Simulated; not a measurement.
# Nd2Ru4Si4, r2SCAN: a self-consistent calculation at fixed positions

Program: an electronic-structure code (development build), plane waves with its own PAW datasets. The cell is a slab in vacuum. It was generated, and needn't be a real material.

## Input

Lengths are in Å, energies in eV and positions fractional. Keys for the starting density, mixing and convergence are left out.

```yaml
crystal:
  lattice:
    - [4.113693, 0.0, 0.0]
    - [2.018725, -5.08805, 0.0]
    - [0.0, 0.0, 23.42603996]
  atoms:
    - { symbol: Nd, position: [0.956757, 0.086621, 0.36284408] }
    - { symbol: Nd, position: [0.781372, 0.40735, 0.51552253] }
    - { symbol: Ru, position: [0.663321, 0.692704, 0.4021641] }
    - { symbol: Ru, position: [0.530329, 0.97206, 0.56060251] }
    - { symbol: Ru, position: [0.93141, 0.15365, 0.63715592] }
    - { symbol: Ru, position: [0.08473, 0.823788, 0.48047604] }
    - { symbol: Si, position: [0.198927, 0.612369, 0.40640963] }
    - { symbol: Si, position: [0.009585, 0.955177, 0.56651253] }
    - { symbol: Si, position: [0.568092, 0.86429, 0.47767419] }
    - { symbol: Si, position: [0.41128, 0.20298, 0.63371269] }
kpoints:
  mp_grid: { grid: [5, 4, 1], shift: [0.0, 0.0, 0.0] }
magnetization:
  spin_polarized: false
scf:
  occupations: { method: fermi_dirac, width: 0.0339 }
hamiltonian:
  pseudopotentials: { kind: paw }
  xc: r2scan
efield:
  axis: 3
  dipole_correction: true
basis:
  ecutwfc: 500
```

## Result

- Free energy: -40792.0297 eV per cell, -4079.2030 eV per atom (its zero depends on the PAW datasets)
- Energy extrapolated to zero smearing: -40791.9341 eV per cell
- Valence electrons: 108
- k-points at the start of the run: 11
- Spin: not polarised

Electrons near each atom are the smooth valence density's integral over a sphere (radii in Å: Nd 1.40, Ru 1.40, Si 1.40). The spheres may overlap, only waves up to 11 Å⁻¹ are summed, and the values aren't ionic charges.

| Atom | Electrons |
|---|---|
| Nd 1 | 11.59 |
| Nd 2 | 11.75 |
| Ru 3 | 16.17 |
| Ru 4 | 16.52 |
| Ru 5 | 16.05 |
| Ru 6 | 16.52 |
| Si 7 | 5.07 |
| Si 8 | 6.29 |
| Si 9 | 6.35 |
| Si 10 | 4.81 |

Long-wave Fourier components of the smooth valence density, as its integral over the cell times exp(-iG·r), in electrons:

| h k l | d, Å | Re | Im |
|---|---|---|---|
| 0 0 1 | 23.426 | -89.8 | -0.45 |
| 0 0 2 | 11.713 | 47.0 | 0.93 |
| 0 0 3 | 7.809 | -5.42 | -0.93 |
| 0 0 4 | 5.856 | -14.4 | -0.51 |
| 0 1 0 | 5.088 | 24.9 | 6.99 |
| 0 1 1 | 4.972 | -3.54 | -2.79 |
| 0 1 -1 | 4.972 | -34.4 | -17.9 |
| 0 0 5 | 4.685 | 9.92 | 3.77 |
| 0 1 2 | 4.667 | -17.7 | 4.06 |
| 0 1 -2 | 4.667 | 28.4 | 29.5 |
| 0 1 3 | 4.263 | 26.9 | -4.78 |
| 0 1 -3 | 4.263 | -13.6 | -32.7 |
| 0 0 6 | 3.904 | 5.68 | -7.75 |
| 0 1 4 | 3.841 | -21.0 | 0.73 |

This state isn't known to be the ground state.
